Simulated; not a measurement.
# Si2Ni2Co2, PBE: a self-consistent calculation at fixed positions

Program: an electronic-structure code (development build), plane waves with its own PAW datasets. The cell is a known structure type with other elements put in, then strained and with its atoms displaced. It was generated, and needn't be a real material.

## Input

Lengths are in Å, energies in eV and positions fractional. Keys for the starting density, mixing and convergence are left out.

```yaml
crystal:
  lattice:
    - [1.86897, 3.302388, -0.085527]
    - [-1.914177, 3.328488, -0.01705]
    - [-0.086559, -0.074862, 4.767721]
  atoms:
    - { symbol: Si, position: [0.357842, 0.306599, 0.244032] }
    - { symbol: Si, position: [0.697292, 0.640085, 0.748999] }
    - { symbol: Ni, position: [0.319917, 0.336003, 0.757278] }
    - { symbol: Ni, position: [0.666435, 0.639394, 0.277749] }
    - { symbol: Co, position: [0.004062, 0.974206, 0.002264] }
    - { symbol: Co, position: [0.013361, 0.007287, 0.482242] }
kpoints:
  mp_grid: { grid: [6, 5, 4], shift: [0.5, 0.0, 0.5] }
magnetization:
  spin_polarized: false
scf:
  occupations: { method: fermi_dirac }
  lower_state_search: "off"
hamiltonian:
  pseudopotentials: { kind: paw }
  xc: pbe
basis:
  ecutwfc: 420
```

## Result

- Free energy: -23205.1083 eV per cell, -3867.5181 eV per atom (its zero depends on the PAW datasets)
- Energy extrapolated to zero smearing: -23205.0399 eV per cell
- Valence electrons: 78
- k-points at the start of the run: 60
- Spin: not polarised

Electrons near each atom are the smooth valence density's integral over a sphere (radii in Å: Si 1.40, Ni 1.38, Co 1.39). The spheres may overlap, only waves up to 11 Å⁻¹ are summed, and the values aren't ionic charges.

| Atom | Electrons |
|---|---|
| Si 1 | 4.30 |
| Si 2 | 4.36 |
| Ni 3 | 18.67 |
| Ni 4 | 18.74 |
| Co 5 | 17.41 |
| Co 6 | 17.48 |

Long-wave Fourier components of the smooth valence density, as its integral over the cell times exp(-iG·r), in electrons:

| h k l | d, Å | Re | Im |
|---|---|---|---|
| 0 0 1 | 4.764 | -1.88 | -1.65 |
| 1 1 0 | 3.314 | 12.0 | -1.45 |
| 0 1 0 | 3.305 | 8.48 | 0.01 |
| 1 0 0 | 3.264 | 11.9 | -1.78 |
| 1 1 -1 | 2.762 | 22.2 | 10.3 |
| 1 0 -1 | 2.754 | -20.4 | -1.54 |
| 0 1 1 | 2.736 | 20.6 | -0.04 |
| 0 1 -1 | 2.695 | -18.4 | 0.45 |
| 1 1 1 | 2.681 | -21.0 | 1.48 |
| 1 0 1 | 2.635 | 22.0 | -2.14 |
| 0 0 2 | 2.382 | -2.34 | 7.29 |
| 1 0 -2 | 1.969 | 29.8 | 0.25 |
| 1 1 -2 | 1.964 | 24.6 | 0.60 |
| 0 1 2 | 1.947 | 28.0 | 1.54 |

This state isn't known to be the ground state.
